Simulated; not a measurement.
# Bi2, a composed functional: a self-consistent calculation at fixed positions

Program: an electronic-structure code (development build), plane waves with its own PAW datasets. The cell is a known structure type with other elements put in, then strained and with its atoms displaced. It was generated, and needn't be a real material.

## Input

Lengths are in Å, energies in eV and positions fractional. Keys for the starting density, mixing and convergence are left out.

```yaml
crystal:
  lattice:
    - [7.438032, 0.044246, -0.099401]
    - [0.044246, 7.433593, -0.064222]
    - [-0.072016, -0.046528, 5.368987]
  atoms:
    - { symbol: Bi, position: [0.750048, 0.275849, 0.084013] }
    - { symbol: Bi, position: [0.345934, 0.735702, 0.966658] }
kpoints:
  mp_grid: { grid: [2, 2, 2], shift: [0, 0, 0] }
magnetization:
  spin_polarized: false
scf:
  occupations: { method: fermi_dirac, width: 0.0116 }
hamiltonian:
  pseudopotentials: { kind: paw }
  xc:
    exchange: pbe
    correlation: pbe
    exx: { coeff: 0.322, omega: 0.148 }
basis:
  ecutwfc: 420
```

## Result

The hybrid ran on the mesh above. Its free energy and density were then corrected to a 3×3×4 mesh, by adding the change that a PBE run showed between the two meshes.

- Free energy: -24795.9378 eV per cell, -12397.9689 eV per atom (its zero depends on the PAW datasets)
- Valence electrons: 30
- k-points at the start of the run: 8
- Spin: not polarised

Electrons near each atom are the smooth valence density's integral over a sphere (radii in Å: Bi 1.40). The spheres may overlap, only waves up to 11 Å⁻¹ are summed, and the values aren't ionic charges.

| Atom | Electrons |
|---|---|
| Bi 1 | 12.54 |
| Bi 2 | 12.54 |

Long-wave Fourier components of the smooth valence density, as its integral over the cell times exp(-iG·r), in electrons:

| h k l | d, Å | Re | Im |
|---|---|---|---|
| 1 0 0 | 7.436 | -7.64 | 2.38 |
| 0 1 0 | 7.432 | -3.32 | 0.12 |
| 0 0 1 | 5.367 | 21.7 | -3.49 |
| 1 1 0 | 5.287 | 21.7 | -7.64 |
| 1 -1 0 | 5.226 | -20.4 | 5.55 |
| 1 0 -1 | 4.408 | -13.1 | 1.88 |
| 0 1 -1 | 4.387 | 5.02 | 0.62 |
| 0 1 1 | 4.316 | -9.77 | 1.93 |
| 1 0 1 | 4.298 | 1.15 | -0.57 |
| 1 1 -1 | 3.826 | 16.3 | -2.94 |
| 1 -1 -1 | 3.757 | -13.3 | 1.41 |
| 1 -1 1 | 3.732 | -17.3 | 7.83 |
| 2 0 0 | 3.718 | -12.9 | 8.86 |
| 0 2 0 | 3.716 | -18.3 | 1.33 |

This state isn't known to be the ground state.
